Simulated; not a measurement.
# PdBiCl6Na2, HSE06: a self-consistent calculation at fixed positions

Program: an electronic-structure code (development build), plane waves with its own PAW datasets. The cell is a known structure type with other elements put in, at an estimated volume. It was generated, and needn't be a real material.

## Input

Lengths are in Å, energies in eV and positions fractional. Keys for the starting density, mixing and convergence are left out.

```yaml
crystal:
  lattice:
    - [0.0, 7.097697, 0.0]
    - [7.097697, 0.0, 0.0]
    - [3.548848, 3.548848, -5.192435]
  atoms:
    - { symbol: Pd, position: [0.0, 0.0, 0.0] }
    - { symbol: Bi, position: [0.5, 0.5, 0.0] }
    - { symbol: Cl, position: [0.288, 0.288, 0.424] }
    - { symbol: Cl, position: [0.712, 0.712, 0.576] }
    - { symbol: Na, position: [0.75, 0.25, 0.5] }
    - { symbol: Na, position: [0.25, 0.75, 0.5] }
    - { symbol: Cl, position: [0.218, 0.218, 0.0] }
    - { symbol: Cl, position: [0.218, 0.782, 0.0] }
    - { symbol: Cl, position: [0.782, 0.782, 0.0] }
    - { symbol: Cl, position: [0.782, 0.218, 0.0] }
kpoints:
  mp_grid: { grid: [2, 2, 2], shift: [0, 0, 0] }
magnetization:
  spin_polarized: false
scf:
  occupations: { method: fermi_dirac }
hamiltonian:
  pseudopotentials: { kind: paw }
  xc: hse06
basis:
  ecutwfc: 420
```

## Result

The hybrid ran on the mesh above. Its free energy and density were then corrected to a 3×3×4 mesh, by adding the change that a PBE run showed between the two meshes.

- Free energy: -28835.6740 eV per cell, -2883.5674 eV per atom (its zero depends on the PAW datasets)
- Valence electrons: 93
- k-points at the start of the run: 4
- Spin: not polarised

Electrons near each atom are the smooth valence density's integral over a sphere (radii in Å: Pd 1.40, Bi 1.40, Cl 1.28, Na 1.40). The spheres may overlap, only waves up to 11 Å⁻¹ are summed, and the values aren't ionic charges.

| Atom | Electrons |
|---|---|
| Pd 1 | 17.92 |
| Bi 2 | 13.08 |
| Cl 3 | 6.45 |
| Cl 4 | 6.45 |
| Na 5 | 8.02 |
| Na 6 | 8.02 |
| Cl 7 | 6.38 |
| Cl 8 | 6.38 |
| Cl 9 | 6.38 |
| Cl 10 | 6.38 |

Long-wave Fourier components of the smooth valence density, as its integral over the cell times exp(-iG·r), in electrons:

| h k l | d, Å | Re | Im |
|---|---|---|---|
| 0 1 0 | 5.860 | 5.60 | 0.00 |
| 0 1 1 | 5.860 | 5.60 | 0.00 |
| 1 0 0 | 5.860 | 5.60 | 0.00 |
| 1 0 1 | 5.860 | 5.60 | 0.00 |
| 0 0 1 | 5.192 | 24.2 | 0.00 |
| 1 1 1 | 5.019 | 23.3 | 0.00 |
| 1 -1 0 | 5.019 | 23.3 | 0.00 |
| 1 1 0 | 3.609 | 29.2 | 0.00 |
| 1 1 2 | 3.609 | 29.2 | 0.00 |
| 1 -1 1 | 3.609 | 29.2 | 0.00 |
| 1 -1 -1 | 3.609 | 29.2 | 0.00 |
| 0 2 1 | 3.549 | 28.9 | 0.00 |
| 2 0 1 | 3.549 | 28.9 | 0.00 |
| 0 1 2 | 3.111 | 11.6 | 0.00 |

This state isn't known to be the ground state.
